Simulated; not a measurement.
# P2In2, PBE: a self-consistent calculation at fixed positions

Program: an electronic-structure code (development build), plane waves with its own PAW datasets. The cell is disordered. It was generated, and needn't be a real material.

## Input

Lengths are in Å, energies in eV and positions fractional. Keys for the starting density, mixing and convergence are left out.

```yaml
crystal:
  lattice:
    - [3.940607, -0.596722, 0.397598]
    - [0.173973, 4.738715, -0.041701]
    - [-0.136858, 0.856457, 6.011786]
  atoms:
    - { symbol: P, position: [0.943895, 0.999142, 0.34006] }
    - { symbol: P, position: [0.22635, 0.749908, 0.987858] }
    - { symbol: In, position: [0.477414, 0.457439, 0.412392] }
    - { symbol: In, position: [0.692833, 0.29161, 0.915525] }
kpoints:
  mp_grid: { grid: [5, 4, 3], shift: [0.0, 0.0, 0.5] }
magnetization:
  spin_polarized: false
scf:
  occupations: { method: fermi_dirac }
  lower_state_search: "off"
hamiltonian:
  pseudopotentials: { kind: paw }
  xc: pbe
basis:
  ecutwfc: 420
```

## Result

- Free energy: -12705.2868 eV per cell, -3176.3217 eV per atom (its zero depends on the PAW datasets)
- Energy extrapolated to zero smearing: -12705.2463 eV per cell
- Valence electrons: 36
- k-points at the start of the run: 31
- Spin: not polarised

Electrons near each atom are the smooth valence density's integral over a sphere (radii in Å: P 1.39, In 1.40). The spheres may overlap, only waves up to 11 Å⁻¹ are summed, and the values aren't ionic charges.

| Atom | Electrons |
|---|---|
| P 1 | 4.03 |
| P 2 | 4.03 |
| In 3 | 11.25 |
| In 4 | 11.25 |

Long-wave Fourier components of the smooth valence density, as its integral over the cell times exp(-iG·r), in electrons:

| h k l | d, Å | Re | Im |
|---|---|---|---|
| 0 0 1 | 6.006 | 1.90 | -3.16 |
| 0 1 0 | 4.666 | -8.94 | -8.99 |
| 1 0 0 | 3.969 | -9.37 | 5.55 |
| 0 1 1 | 3.960 | 6.99 | -1.72 |
| 0 1 -1 | 3.459 | 1.03 | -4.08 |
| 1 0 1 | 3.425 | -0.04 | 6.25 |
| 1 -1 0 | 3.224 | 1.34 | -5.29 |
| 1 0 -1 | 3.208 | 7.24 | 3.91 |
| 0 0 2 | 3.003 | 8.02 | 15.1 |
| 1 -1 -1 | 2.887 | -15.9 | 4.79 |
| 1 1 0 | 2.856 | 16.6 | 4.29 |
| 1 -1 1 | 2.796 | -10.9 | -11.0 |
| 1 1 1 | 2.727 | 2.61 | -2.57 |
| 0 1 2 | 2.702 | 2.75 | -8.93 |

This state isn't known to be the ground state.
